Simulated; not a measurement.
# Nd2Fe4, PBE: a self-consistent calculation at fixed positions

Program: an electronic-structure code (development build), plane waves with its own PAW datasets. The cell is a known structure type with other elements put in, at an estimated volume. It was generated, and needn't be a real material.

## Input

Lengths are in Å, energies in eV and positions fractional. Keys for the starting density, mixing and convergence are left out.

```yaml
crystal:
  lattice:
    - [0.0, 3.678058, 3.678058]
    - [3.678058, 0.0, 3.678058]
    - [3.678058, 3.678058, 0.0]
  atoms:
    - { symbol: Nd, position: [0.0, 0.0, 0.0] }
    - { symbol: Nd, position: [0.25, 0.25, 0.25] }
    - { symbol: Fe, position: [0.625, 0.625, 0.625] }
    - { symbol: Fe, position: [0.125, 0.625, 0.625] }
    - { symbol: Fe, position: [0.625, 0.625, 0.125] }
    - { symbol: Fe, position: [0.625, 0.125, 0.625] }
kpoints:
  mp_grid: { grid: [4, 4, 4], shift: [0.0, 0.0, 0.0] }
magnetization:
  spin_polarized: false
scf:
  occupations: { method: methfessel_paxton, width: 0.2041 }
  lower_state_search: "off"
hamiltonian:
  pseudopotentials: { kind: paw }
  xc: pbe
basis:
  ecutwfc: 420
```

## Result

- Free energy: -32580.1265 eV per cell, -5430.0211 eV per atom (its zero depends on the PAW datasets)
- Energy extrapolated to zero smearing: -32580.1231 eV per cell
- Valence electrons: 92
- k-points at the start of the run: 8
- Spin: not polarised

Electrons near each atom are the smooth valence density's integral over a sphere (radii in Å: Nd 1.40, Fe 1.40). The spheres may overlap, only waves up to 11 Å⁻¹ are summed, and the values aren't ionic charges.

| Atom | Electrons |
|---|---|
| Nd 1 | 11.73 |
| Nd 2 | 11.73 |
| Fe 3 | 15.70 |
| Fe 4 | 15.70 |
| Fe 5 | 15.70 |
| Fe 6 | 15.70 |

Long-wave Fourier components of the smooth valence density, as its integral over the cell times exp(-iG·r), in electrons:

| h k l | d, Å | Re | Im |
|---|---|---|---|
| 0 0 1 | 4.247 | -9.67 | 9.67 |
| 0 1 0 | 4.247 | -9.67 | 9.67 |
| 1 0 0 | 4.247 | -9.67 | 9.67 |
| 1 1 1 | 4.247 | -9.67 | -9.67 |
| 0 1 -1 | 2.601 | 10.5 | 0.00 |
| 1 0 -1 | 2.601 | 10.5 | 0.00 |
| 1 1 2 | 2.601 | 10.5 | 0.00 |
| 1 -1 0 | 2.601 | 10.5 | 0.00 |
| 1 2 1 | 2.601 | 10.5 | 0.00 |
| 2 1 1 | 2.601 | 10.5 | 0.00 |
| 0 1 2 | 2.218 | 17.0 | 17.0 |
| 0 2 1 | 2.218 | 17.0 | 17.0 |
| 1 0 2 | 2.218 | 17.0 | 17.0 |
| 1 1 -1 | 2.218 | 17.0 | -17.0 |

This state isn't known to be the ground state.
